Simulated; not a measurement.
# O4Os2, PBE: a self-consistent calculation at fixed positions

Program: an electronic-structure code (development build), plane waves with its own PAW datasets. The cell is a known structure type with other elements put in, then strained and with its atoms displaced. It was generated, and needn't be a real material.

## Input

Lengths are in Å, energies in eV and positions fractional. Keys for the starting density, mixing and convergence are left out.

```yaml
crystal:
  lattice:
    - [4.374413, 0.001483, -0.001453]
    - [0.001669, 4.918148, 0.006229]
    - [-0.000785, 0.002992, 2.362156]
  atoms:
    - { symbol: O, position: [0.176119, 0.368034, 0.008815] }
    - { symbol: O, position: [0.797643, 0.648354, 0.016903] }
    - { symbol: O, position: [0.660798, 0.13455, 0.484535] }
    - { symbol: O, position: [0.326586, 0.867351, 0.493728] }
    - { symbol: Os, position: [0.994754, 0.997233, 0.011373] }
    - { symbol: Os, position: [0.511491, 0.498626, 0.49804] }
kpoints:
  mp_grid: { grid: [4, 4, 7], shift: [0.5, 0.0, 0.0] }
magnetization:
  spin_polarized: false
scf:
  occupations: { method: fermi_dirac }
  lower_state_search: "off"
hamiltonian:
  pseudopotentials: { kind: paw }
  xc: pbe
basis:
  ecutwfc: 420
```

## Result

- Free energy: -25029.6450 eV per cell, -4171.6075 eV per atom (its zero depends on the PAW datasets)
- Energy extrapolated to zero smearing: -25029.5970 eV per cell
- Valence electrons: 56
- k-points at the start of the run: 56
- Spin: not polarised

Electrons near each atom are the smooth valence density's integral over a sphere (radii in Å: O 0.95, Os 1.40). The spheres may overlap, only waves up to 11 Å⁻¹ are summed, and the values aren't ionic charges.

| Atom | Electrons |
|---|---|
| O 1 | 5.84 |
| O 2 | 6.00 |
| O 3 | 5.87 |
| O 4 | 5.84 |
| Os 5 | 16.15 |
| Os 6 | 16.49 |

Long-wave Fourier components of the smooth valence density, as its integral over the cell times exp(-iG·r), in electrons:

| h k l | d, Å | Re | Im |
|---|---|---|---|
| 0 1 0 | 4.918 | 0.33 | 0.39 |
| 1 0 0 | 4.374 | -1.24 | 1.33 |
| 1 1 0 | 3.270 | 13.5 | -0.29 |
| 1 -1 0 | 3.268 | 14.8 | -0.44 |
| 0 2 0 | 2.459 | 12.2 | 0.55 |
| 0 0 1 | 2.362 | 0.01 | -1.65 |
| 2 0 0 | 2.187 | 3.98 | -1.58 |
| 1 2 0 | 2.144 | 11.5 | 0.79 |
| 1 -2 0 | 2.143 | -11.6 | -0.97 |
| 0 1 1 | 2.131 | 2.85 | 0.07 |
| 0 1 -1 | 2.127 | 2.81 | 0.67 |
| 1 0 -1 | 2.079 | 16.0 | 0.38 |
| 1 0 1 | 2.078 | 16.6 | -0.17 |
| 2 1 0 | 1.999 | -6.35 | 0.69 |

This state isn't known to be the ground state.
